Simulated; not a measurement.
# Bi4Te4S2, PBE: a self-consistent calculation at fixed positions

Program: an electronic-structure code (development build), plane waves with its own PAW datasets. The cell is strained, with displaced atoms. It was generated, and needn't be a real material.

## Input

Lengths are in Å, energies in eV and positions fractional. Keys for the starting density, mixing and convergence are left out.

```yaml
crystal:
  lattice:
    - [6.460782, 3.700153, 0.130243]
    - [-2.212494, 3.802171, -0.086028]
    - [2.406126, 1.1472, 10.068738]
  atoms:
    - { symbol: Bi, position: [0.389455, 0.539337, 0.325073] }
    - { symbol: Bi, position: [0.898282, 0.989647, 0.323224] }
    - { symbol: Bi, position: [0.105734, 0.002216, 0.668605] }
    - { symbol: Bi, position: [0.623664, 0.509293, 0.672081] }
    - { symbol: Te, position: [0.277473, 0.004064, 0.142414] }
    - { symbol: Te, position: [0.795042, 0.498506, 0.159173] }
    - { symbol: Te, position: [0.221148, 0.504783, 0.84753] }
    - { symbol: Te, position: [0.711525, 0.022109, 0.840824] }
    - { symbol: S, position: [0.019143, 0.506058, 0.511402] }
    - { symbol: S, position: [0.490425, 0.014502, 0.505762] }
kpoints:
  mp_grid: { grid: [3, 4, 2], shift: [0.0, 0.5, 0.0] }
magnetization:
  spin_polarized: false
scf:
  occupations: { method: fermi_dirac }
  lower_state_search: "off"
hamiltonian:
  pseudopotentials: { kind: paw }
  xc: pbe
basis:
  ecutwfc: 420
```

## Result

- Free energy: -79312.6775 eV per cell, -7931.2677 eV per atom (its zero depends on the PAW datasets)
- Energy extrapolated to zero smearing: -79312.6758 eV per cell
- Valence electrons: 136
- k-points at the start of the run: 12
- Spin: not polarised

Electrons near each atom are the smooth valence density's integral over a sphere (radii in Å: Bi 1.40, Te 1.40, S 1.32). The spheres may overlap, only waves up to 11 Å⁻¹ are summed, and the values aren't ionic charges.

| Atom | Electrons |
|---|---|
| Bi 1 | 12.62 |
| Bi 2 | 12.67 |
| Bi 3 | 12.65 |
| Bi 4 | 12.66 |
| Te 5 | 14.03 |
| Te 6 | 14.06 |
| Te 7 | 14.03 |
| Te 8 | 14.08 |
| S 9 | 5.22 |
| S 10 | 5.18 |

Long-wave Fourier components of the smooth valence density, as its integral over the cell times exp(-iG·r), in electrons:

| h k l | d, Å | Re | Im |
|---|---|---|---|
| 0 0 1 | 10.015 | -2.59 | 0.77 |
| 1 0 0 | 7.165 | 2.06 | -1.01 |
| 1 0 1 | 6.763 | -1.45 | -2.80 |
| 1 0 -1 | 5.197 | 0.57 | 0.56 |
| 0 0 2 | 5.008 | -34.9 | -2.28 |
| 1 0 2 | 4.757 | -0.68 | -7.31 |
| 0 1 0 | 4.396 | 0.20 | 1.81 |
| 0 1 -1 | 4.085 | -2.86 | -2.70 |
| 0 1 1 | 3.968 | 3.37 | -1.91 |
| 1 1 0 | 3.754 | 14.7 | -1.62 |
| 1 -1 0 | 3.741 | 10.1 | 0.17 |
| 1 -1 1 | 3.725 | -25.3 | -1.58 |
| 2 0 1 | 3.708 | 15.5 | -0.59 |
| 1 0 -2 | 3.663 | -1.26 | -1.63 |

This state isn't known to be the ground state.
